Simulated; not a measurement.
# Dy2Ni4, a composed functional: a self-consistent calculation at fixed positions

Program: an electronic-structure code (development build), plane waves with its own PAW datasets. The cell is strained, with displaced atoms. It was generated, and needn't be a real material.

## Input

Lengths are in Å, energies in eV and positions fractional. Keys for the starting density, mixing and convergence are left out.

```yaml
crystal:
  lattice:
    - [-0.097194, 3.515939, 3.757707]
    - [3.559241, -0.029805, 3.690318]
    - [3.593122, 3.482431, -0.063685]
  atoms:
    - { symbol: Dy, position: [0.994021, 0.00338, 0.986686] }
    - { symbol: Dy, position: [0.29891, 0.180817, 0.240809] }
    - { symbol: Ni, position: [0.658103, 0.61321, 0.637385] }
    - { symbol: Ni, position: [0.130669, 0.672741, 0.610087] }
    - { symbol: Ni, position: [0.680566, 0.575431, 0.156102] }
    - { symbol: Ni, position: [0.589091, 0.18568, 0.67244] }
kpoints:
  mp_grid: { grid: [4, 4, 4], shift: [0.0, 0.5, 0.5] }
magnetization:
  spin_polarized: false
scf:
  occupations: { method: fermi_dirac, width: 0.0114 }
  lower_state_search: "off"
hamiltonian:
  pseudopotentials: { kind: paw }
  xc: { exchange: { slater: 0.51, b88: 0.49 }, correlation: pbe }
basis:
  ecutwfc: 420
```

## Result

- Free energy: -44115.0961 eV per cell, -7352.5160 eV per atom (its zero depends on the PAW datasets)
- Energy extrapolated to zero smearing: -44115.0726 eV per cell
- Valence electrons: 112
- k-points at the start of the run: 32
- Spin: not polarised

Electrons near each atom are the smooth valence density's integral over a sphere (radii in Å: Dy 1.40, Ni 1.38). The spheres may overlap, only waves up to 11 Å⁻¹ are summed, and the values aren't ionic charges.

| Atom | Electrons |
|---|---|
| Dy 1 | 18.09 |
| Dy 2 | 18.15 |
| Ni 3 | 17.70 |
| Ni 4 | 17.67 |
| Ni 5 | 17.64 |
| Ni 6 | 17.77 |

Long-wave Fourier components of the smooth valence density, as its integral over the cell times exp(-iG·r), in electrons:

| h k l | d, Å | Re | Im |
|---|---|---|---|
| 1 0 0 | 4.263 | -6.83 | 9.80 |
| 0 0 1 | 4.209 | -4.36 | 8.38 |
| 0 1 0 | 4.164 | -4.76 | 2.36 |
| 1 1 1 | 4.116 | -15.6 | 3.86 |
| 1 1 0 | 3.754 | 4.80 | -2.49 |
| 0 1 1 | 3.623 | 6.17 | -8.96 |
| 1 0 1 | 3.514 | 1.85 | 3.67 |
| 1 0 -1 | 2.654 | 20.6 | 3.70 |
| 2 1 1 | 2.566 | 21.3 | -1.01 |
| 0 1 -1 | 2.565 | 22.0 | -5.01 |
| 1 2 1 | 2.562 | 22.6 | 12.9 |
| 1 -1 0 | 2.545 | 18.8 | -28.2 |
| 1 1 2 | 2.500 | 19.4 | 3.02 |
| 2 1 0 | 2.269 | 35.7 | 15.7 |

This state isn't known to be the ground state.
